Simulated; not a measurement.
# Zr2Se2Ge2, a composed functional: a self-consistent calculation at fixed positions

Program: an electronic-structure code (development build), plane waves with its own PAW datasets. The cell is a known structure type with other elements put in, then strained and with its atoms displaced. It was generated, and needn't be a real material.

## Input

Lengths are in Å, energies in eV and positions fractional. Keys for the starting density, mixing and convergence are left out.

```yaml
crystal:
  lattice:
    - [3.782758, 0.01552, 0.073825]
    - [0.01552, 3.751516, -0.049679]
    - [0.163266, -0.109866, 8.145232]
  atoms:
    - { symbol: Zr, position: [0.993457, 0.495316, 0.277691] }
    - { symbol: Zr, position: [0.494519, 0.007575, 0.725366] }
    - { symbol: Se, position: [0.021931, 0.506681, 0.623946] }
    - { symbol: Se, position: [0.509586, 0.999871, 0.373217] }
    - { symbol: Ge, position: [0.014832, 0.001558, 0.995333] }
    - { symbol: Ge, position: [0.481238, 0.499955, 0.995787] }
kpoints:
  mp_grid: { grid: [5, 5, 3], shift: [0.0, 0.0, 0.5] }
magnetization:
  spin_polarized: false
scf:
  occupations: { method: gaussian, width: 0.0185 }
  lower_state_search: "off"
hamiltonian:
  pseudopotentials: { kind: paw }
  xc: { exchange: rpw86, correlation: pbe }
basis:
  ecutwfc: 420
```

## Result

- Free energy: -28109.2421 eV per cell, -4684.8737 eV per atom (its zero depends on the PAW datasets)
- Energy extrapolated to zero smearing: -28109.2419 eV per cell
- Valence electrons: 84
- k-points at the start of the run: 38
- Spin: not polarised

Electrons near each atom are the smooth valence density's integral over a sphere (radii in Å: Zr 1.40, Se 1.40, Ge 1.40). The spheres may overlap, only waves up to 11 Å⁻¹ are summed, and the values aren't ionic charges.

| Atom | Electrons |
|---|---|
| Zr 1 | 10.01 |
| Zr 2 | 10.02 |
| Se 3 | 15.24 |
| Se 4 | 15.26 |
| Ge 5 | 13.14 |
| Ge 6 | 13.15 |

Long-wave Fourier components of the smooth valence density, as its integral over the cell times exp(-iG·r), in electrons:

| h k l | d, Å | Re | Im |
|---|---|---|---|
| 0 0 1 | 8.138 | 1.62 | 0.58 |
| 0 0 2 | 4.069 | 7.39 | 1.53 |
| 1 0 0 | 3.780 | -0.08 | -3.22 |
| 0 1 0 | 3.750 | 0.02 | -0.16 |
| 1 0 1 | 3.482 | 2.07 | 1.64 |
| 0 1 -1 | 3.442 | 0.49 | 2.89 |
| 1 0 -1 | 3.378 | -2.41 | -4.89 |
| 0 1 1 | 3.372 | 0.06 | -3.76 |
| 1 0 2 | 2.826 | -1.65 | -19.4 |
| 0 1 -2 | 2.796 | -0.86 | -17.2 |
| 0 1 2 | 2.721 | -0.03 | 17.5 |
| 1 0 -2 | 2.716 | 2.52 | 15.0 |
| 0 0 3 | 2.713 | 37.3 | 1.76 |
| 1 1 0 | 2.675 | -12.2 | 2.24 |

This state isn't known to be the ground state.
